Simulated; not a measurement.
# N4Zn4Li4, PBE: a self-consistent calculation at fixed positions

Program: an electronic-structure code (development build), plane waves with its own PAW datasets. The cell is strained, with displaced atoms. It was generated, and needn't be a real material.

## Input

Lengths are in Å, energies in eV and positions fractional. Keys for the starting density, mixing and convergence are left out.

```yaml
crystal:
  lattice:
    - [-2.448836, -0.017531, 2.439738]
    - [2.435054, -4.897538, 2.461017]
    - [2.405414, 4.832837, 2.361255]
  atoms:
    - { symbol: "N", position: [0.99848, 0.999752, 0.999204] }
    - { symbol: "N", position: [0.99697, 0.499613, 0.486568] }
    - { symbol: "N", position: [0.492201, 0.993984, 0.496883] }
    - { symbol: "N", position: [0.49656, 0.503876, 0.997906] }
    - { symbol: Zn, position: [0.992604, 0.367684, 0.127949] }
    - { symbol: Zn, position: [0.014819, 0.881735, 0.627247] }
    - { symbol: Zn, position: [0.508882, 0.370582, 0.626234] }
    - { symbol: Zn, position: [0.503934, 0.872805, 0.125306] }
    - { symbol: Li, position: [0.005104, 0.1154, 0.364511] }
    - { symbol: Li, position: [0.005403, 0.623748, 0.872866] }
    - { symbol: Li, position: [0.495783, 0.12297, 0.874947] }
    - { symbol: Li, position: [0.48336, 0.625901, 0.376383] }
kpoints:
  mp_grid: { grid: [5, 3, 3], shift: [0.0, 0.0, 0.0] }
magnetization:
  spin_polarized: false
scf:
  occupations: { method: fermi_dirac }
  lower_state_search: "off"
hamiltonian:
  pseudopotentials: { kind: paw }
  xc: pbe
basis:
  ecutwfc: 420
```

## Result

- Free energy: -15633.7933 eV per cell, -1302.8161 eV per atom (its zero depends on the PAW datasets)
- Energy extrapolated to zero smearing: -15633.7920 eV per cell
- Valence electrons: 80
- k-points at the start of the run: 23
- Spin: not polarised

Electrons near each atom are the smooth valence density's integral over a sphere (radii in Å: N 1.02, Zn 1.40, Li 1.40). The spheres may overlap, only waves up to 11 Å⁻¹ are summed, and the values aren't ionic charges.

| Atom | Electrons |
|---|---|
| N 1 | 4.87 |
| N 2 | 4.85 |
| N 3 | 4.87 |
| N 4 | 4.84 |
| Zn 5 | 11.78 |
| Zn 6 | 11.74 |
| Zn 7 | 11.65 |
| Zn 8 | 11.75 |
| Li 9 | 3.81 |
| Li 10 | 3.75 |
| Li 11 | 3.77 |
| Li 12 | 3.85 |

Long-wave Fourier components of the smooth valence density, as the integral over the cell of the density times exp(-iG·r), in electrons:

| h k l | d, Å | Re | Im |
|---|---|---|---|
| 0 1 0 | 5.641 | 0.86 | -0.35 |
| 0 0 1 | 5.542 | 0.10 | -0.46 |
| 0 1 -1 | 4.864 | -0.10 | -0.28 |
| 1 0 0 | 3.457 | -0.02 | -0.27 |
| 0 1 1 | 3.416 | 0.03 | 0.42 |
| 0 2 -1 | 2.951 | -0.87 | -0.98 |
| 1 1 0 | 2.951 | 1.57 | -1.67 |
| 1 0 -1 | 2.945 | -0.50 | 1.20 |
| 1 -1 0 | 2.944 | -0.66 | -0.40 |
| 1 0 1 | 2.921 | 0.59 | 0.39 |
| 0 1 -2 | 2.908 | 0.68 | 1.53 |
| 1 1 -1 | 2.831 | 12.8 | -25.2 |
| 0 2 0 | 2.821 | 12.8 | 25.3 |
| 1 -1 1 | 2.804 | 15.0 | 25.8 |

This state isn't known to be the ground state.
